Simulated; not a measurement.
# Cm2O4, r2SCAN: a self-consistent calculation at fixed positions

Program: an electronic-structure code (development build), plane waves with its own PAW datasets. The cell is disordered. It was generated, and needn't be a real material.

## Input

Lengths are in Å, energies in eV and positions fractional. Keys for the starting density, mixing and convergence are left out.

```yaml
crystal:
  lattice:
    - [4.986207, 0.175076, 0.015662]
    - [0.17739, 4.218631, -0.254029]
    - [0.145811, -0.706061, 3.931077]
  atoms:
    - { symbol: Cm, position: [0.095796, 0.394899, 0.082342] }
    - { symbol: Cm, position: [0.736995, 0.002923, 0.52416] }
    - { symbol: O, position: [0.670958, 0.665158, 0.943136] }
    - { symbol: O, position: [0.43477, 0.495812, 0.530445] }
    - { symbol: O, position: [0.590216, 0.323483, 0.109528] }
    - { symbol: O, position: [0.357414, 0.862698, 0.860294] }
kpoints:
  mp_grid: { grid: [4, 5, 5], shift: [0.0, 0.5, 0.5] }
magnetization:
  spin_polarized: false
scf:
  occupations: { method: fermi_dirac, width: 0.0168 }
  lower_state_search: standard
hamiltonian:
  pseudopotentials: { kind: paw }
  xc: r2scan
basis:
  ecutwfc: 500
```

## Result

- Free energy: -34656.6238 eV per cell, -5776.1040 eV per atom (its zero depends on the PAW datasets)
- Energy extrapolated to zero smearing: -34656.6227 eV per cell
- Valence electrons: 60
- k-points at the start of the run: 51
- Spin: not polarised

Electrons near each atom are the smooth valence density's integral over a sphere (radii in Å: Cm 1.40, O 0.95). The spheres may overlap, only waves up to 11 Å⁻¹ are summed, and the values aren't ionic charges.

| Atom | Electrons |
|---|---|
| Cm 1 | 15.53 |
| Cm 2 | 15.54 |
| O 3 | 5.57 |
| O 4 | 5.52 |
| O 5 | 5.60 |
| O 6 | 5.53 |

Long-wave Fourier components of the smooth valence density, as the integral over the cell of the density times exp(-iG·r), in electrons:

| h k l | d, Å | Re | Im |
|---|---|---|---|
| 1 0 0 | 4.968 | -5.14 | 7.25 |
| 0 1 0 | 4.097 | -3.99 | -4.28 |
| 0 0 1 | 3.881 | 5.52 | -0.73 |
| 1 1 0 | 3.305 | -4.60 | 5.76 |
| 0 1 -1 | 3.225 | -4.91 | -10.0 |
| 1 0 1 | 3.140 | 4.24 | -15.2 |
| 1 -1 0 | 3.034 | -0.32 | 15.8 |
| 1 0 -1 | 2.982 | 6.03 | -3.89 |
| 1 1 -1 | 2.736 | -13.4 | -17.6 |
| 1 -1 1 | 2.675 | -4.12 | -5.75 |
| 0 1 1 | 2.533 | -18.9 | 4.31 |
| 2 0 0 | 2.484 | -3.78 | -8.50 |
| 1 1 1 | 2.342 | -4.58 | -10.6 |
| 2 1 0 | 2.211 | -17.4 | 1.37 |

This state isn't known to be the ground state. Spin polarisation was switched off, and a magnetic state may lie much lower.
